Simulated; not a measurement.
# O4Ba2V2, PBEsol: a self-consistent calculation at fixed positions

Program: an electronic-structure code (development build), plane waves with its own PAW datasets. The cell is a known structure type with other elements put in, at an estimated volume. It was generated, and needn't be a real material.

## Input

Lengths are in Å, energies in eV and positions fractional. Keys for the starting density, mixing and convergence are left out.

```yaml
crystal:
  lattice:
    - [2.91925653, 4.6779369, 0.0]
    - [2.91925653, -4.6779369, 0.0]
    - [0.0, 0.0, -4.84082531]
  atoms:
    - { symbol: O, position: [0.33, 0.17, 0.75] }
    - { symbol: O, position: [0.67, 0.83, 0.25] }
    - { symbol: O, position: [0.17, 0.33, 0.25] }
    - { symbol: O, position: [0.83, 0.67, 0.75] }
    - { symbol: Ba, position: [0.345, 0.655, 0.75] }
    - { symbol: Ba, position: [0.655, 0.345, 0.25] }
    - { symbol: V, position: [0.0, 0.0, 0.0] }
    - { symbol: V, position: [0.0, 0.0, 0.5] }
kpoints:
  mp_grid: { grid: [4, 4, 4], shift: [0.0, 0.0, 0.5] }
magnetization:
  spin_polarized: false
scf:
  occupations: { method: fermi_dirac, width: 0.0231 }
hamiltonian:
  pseudopotentials: { kind: paw }
  xc: pbesol
basis:
  ecutwfc: 420
```

## Result

- Free energy: -19746.4142 eV per cell, -2468.3018 eV per atom (its zero depends on the PAW datasets)
- Energy extrapolated to zero smearing: -19746.4062 eV per cell
- Valence electrons: 70
- k-points at the start of the run: 14
- Spin: not polarised

Electrons near each atom are the smooth valence density's integral over a sphere (radii in Å: O 0.95, Ba 1.40, V 1.40). The spheres may overlap, only waves up to 11 Å⁻¹ are summed, and the values aren't ionic charges.

| Atom | Electrons |
|---|---|
| O 1 | 5.61 |
| O 2 | 5.61 |
| O 3 | 5.61 |
| O 4 | 5.61 |
| Ba 5 | 7.41 |
| Ba 6 | 7.41 |
| V 7 | 12.69 |
| V 8 | 12.69 |

Long-wave Fourier components of the smooth valence density, as its integral over the cell times exp(-iG·r), in electrons:

| h k l | d, Å | Re | Im |
|---|---|---|---|
| 0 1 0 | 4.953 | 14.2 | 0.00 |
| 1 0 0 | 4.953 | 14.2 | 0.00 |
| 1 -1 0 | 4.678 | 28.0 | 0.00 |
| 0 1 1 | 3.462 | -7.08 | 0.00 |
| 0 1 -1 | 3.462 | 7.08 | 0.00 |
| 1 0 1 | 3.462 | 7.08 | 0.00 |
| 1 0 -1 | 3.462 | -7.08 | 0.00 |
| 1 -1 1 | 3.364 | 8.30 | 0.00 |
| 1 -1 -1 | 3.364 | -8.30 | 0.00 |
| 1 1 0 | 2.919 | 5.43 | 0.00 |
| 1 -2 0 | 2.751 | 21.1 | 0.00 |
| 2 -1 0 | 2.751 | 21.1 | 0.00 |
| 0 2 0 | 2.477 | 4.44 | 0.00 |
| 2 0 0 | 2.477 | 4.44 | 0.00 |

This state isn't known to be the ground state.
